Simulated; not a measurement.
# PbNiF6, r2SCAN +U with spin-orbit coupling: a self-consistent calculation at fixed positions

Program: an electronic-structure code (development build), plane waves with its own PAW datasets. The cell is strained, with displaced atoms. It was generated, and needn't be a real material.

## Input

Lengths are in Å, energies in eV and positions fractional. Keys for the starting density, mixing and convergence are left out.

```yaml
crystal:
  lattice:
    - [2.659587, 4.631253, -0.05487]
    - [-2.625743, 4.611714, -0.059204]
    - [-0.007399, -3.139978, 4.791567]
  atoms:
    - { symbol: Pb, position: [0.512736, 0.482864, 0.481689] }
    - { symbol: Ni, position: [0.001602, 0.020136, 0.981758], spin: 2, spin_axis: [0.49797, 0.86713, -0.01027] }
    - { symbol: F, position: [0.25125, 0.572755, 0.692717] }
    - { symbol: F, position: [0.909478, 0.290277, 0.81378] }
    - { symbol: F, position: [0.634233, 0.855848, 0.706206] }
    - { symbol: F, position: [0.781246, 0.347233, 0.240268] }
    - { symbol: F, position: [0.060702, 0.821704, 0.279839] }
    - { symbol: F, position: [0.37863, 0.040193, 0.228324] }
kpoints:
  mp_grid: { grid: [4, 4, 4], shift: [0.5, 0.0, 0.5] }
magnetization:
  noncollinear: true
  spin_orbit: true
scf:
  occupations: { method: cold, width: 0.0392 }
hamiltonian:
  pseudopotentials: { kind: paw_fr }
  xc: r2scan
  hubbard:
    projectors: all-electron-ortho-atomic
    sites: [{ species: Ni, l: d, u_eff: 4.73 }]
basis:
  ecutwfc: 500
```

## Result

- Free energy: -22587.1168 eV per cell, -2823.3896 eV per atom (its zero depends on the PAW datasets)
- Energy extrapolated to zero smearing: -22587.1168 eV per cell
- Valence electrons: 74
- k-points at the start of the run: 64
- Spin: spinor wavefunctions
- Total spin moment of the cell: about (1.0, 1.7, 0.0) μB

Electrons near each atom are the smooth valence density's integral over a sphere (radii in Å: Pb 1.40, Ni 1.38, F 0.96). The spheres may overlap, only waves up to 11 Å⁻¹ are summed, and the values aren't ionic charges. The spin moments are the program's own, under a smooth weight round each atom that overlaps its neighbours', so an atom can show some of a neighbour's spin and they needn't add up to the total.

| Atom | Electrons | Spin moment (x, y, z), μB |
|---|---|---|
| Pb 1 | 11.97 | 0.01, 0.01, 0.00 |
| Ni 2 | 17.70 | 0.89, 1.54, -0.02 |
| F 3 | 6.71 | 0.02, 0.03, 0.00 |
| F 4 | 6.74 | 0.07, 0.12, 0.00 |
| F 5 | 6.74 | 0.03, 0.05, 0.00 |
| F 6 | 6.72 | 0.05, 0.08, 0.00 |
| F 7 | 6.65 | 0.02, 0.04, 0.00 |
| F 8 | 6.71 | 0.07, 0.12, 0.00 |

Eigenvalues of the Hubbard occupation matrices (spin and orbital together):

- Ni 2 3d: 0.07 0.09 0.99 0.99 0.99 1.00 1.00 1.00 1.00 1.00

Long-wave Fourier components of the smooth valence density, as its integral over the cell times exp(-iG·r), in electrons:

| h k l | d, Å | Re | Im |
|---|---|---|---|
| 0 0 1 | 4.752 | 3.87 | -0.42 |
| 1 1 -1 | 4.428 | 7.92 | -3.58 |
| 1 0 0 | 4.366 | 9.15 | 1.87 |
| 0 1 0 | 4.337 | 7.36 | -2.34 |
| 1 0 -1 | 3.886 | 27.1 | 0.51 |
| 0 1 -1 | 3.874 | 26.3 | -1.77 |
| 1 1 0 | 3.834 | 25.3 | -5.77 |
| 1 1 -2 | 2.857 | 13.7 | -7.53 |
| 1 0 1 | 2.804 | 19.2 | 2.36 |
| 0 1 1 | 2.793 | 17.6 | -10.7 |
| 2 1 -1 | 2.670 | -0.80 | -4.22 |
| 1 2 -1 | 2.653 | 7.79 | -3.63 |
| 1 -1 0 | 2.643 | 6.92 | 1.78 |
| 1 0 -2 | 2.436 | 7.09 | -9.15 |

This state isn't known to be the ground state.
